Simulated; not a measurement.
# CeP, PBE: a self-consistent calculation at fixed positions

Program: an electronic-structure code (development build), plane waves with its own PAW datasets. The cell is a known structure type with other elements put in, then strained and with its atoms displaced. It was generated, and needn't be a real material.

## Input

Lengths are in Å, energies in eV and positions fractional. Keys for the starting density, mixing and convergence are left out.

```yaml
crystal:
  lattice:
    - [9.9e-05, 2.915237, 2.919806]
    - [2.907269, 0.013356, 2.906549]
    - [2.89826, 2.892971, 0.022365]
  atoms:
    - { symbol: Ce, position: [0.991599, 0.966306, 0.996512] }
    - { symbol: P, position: [0.558629, 0.442756, 0.500892] }
kpoints:
  mp_grid: { grid: [5, 5, 5], shift: [0.5, 0.0, 0.5] }
magnetization:
  spin_polarized: false
scf:
  occupations: { method: fermi_dirac, width: 0.0937 }
  lower_state_search: "off"
hamiltonian:
  pseudopotentials: { kind: paw }
  xc: pbe
basis:
  ecutwfc: 420
```

## Result

- Free energy: -7334.1902 eV per cell, -3667.0951 eV per atom (its zero depends on the PAW datasets)
- Energy extrapolated to zero smearing: -7334.1101 eV per cell
- Valence electrons: 17
- k-points at the start of the run: 63
- Spin: not polarised

Electrons near each atom are the smooth valence density's integral over a sphere (radii in Å: Ce 1.40, P 1.39). The spheres may overlap, only waves up to 11 Å⁻¹ are summed, and the values aren't ionic charges.

| Atom | Electrons |
|---|---|
| Ce 1 | 9.35 |
| P 2 | 4.64 |

Long-wave Fourier components of the smooth valence density, as the integral over the cell of the density times exp(-iG·r), in electrons:

| h k l | d, Å | Re | Im |
|---|---|---|---|
| 1 1 1 | 3.363 | 2.90 | 1.59 |
| 1 0 0 | 3.363 | 3.28 | 1.15 |
| 0 1 0 | 3.343 | 3.13 | 0.32 |
| 0 0 1 | 3.329 | 3.09 | 0.13 |
| 0 1 1 | 2.903 | 5.75 | 1.59 |
| 1 1 0 | 2.902 | 5.82 | 1.08 |
| 1 0 1 | 2.897 | 5.80 | -0.33 |
| 2 1 1 | 2.063 | 1.97 | 0.42 |
| 1 2 1 | 2.055 | 1.85 | 0.94 |
| 1 -1 0 | 2.054 | 1.94 | -0.52 |
| 1 0 -1 | 2.049 | 2.02 | -0.09 |
| 1 1 2 | 2.047 | 1.94 | 0.49 |
| 0 1 -1 | 2.038 | 1.91 | 0.43 |
| 2 2 1 | 1.757 | 0.61 | 0.38 |

This state isn't known to be the ground state. Spin polarisation was switched off, and a magnetic state may lie much lower.
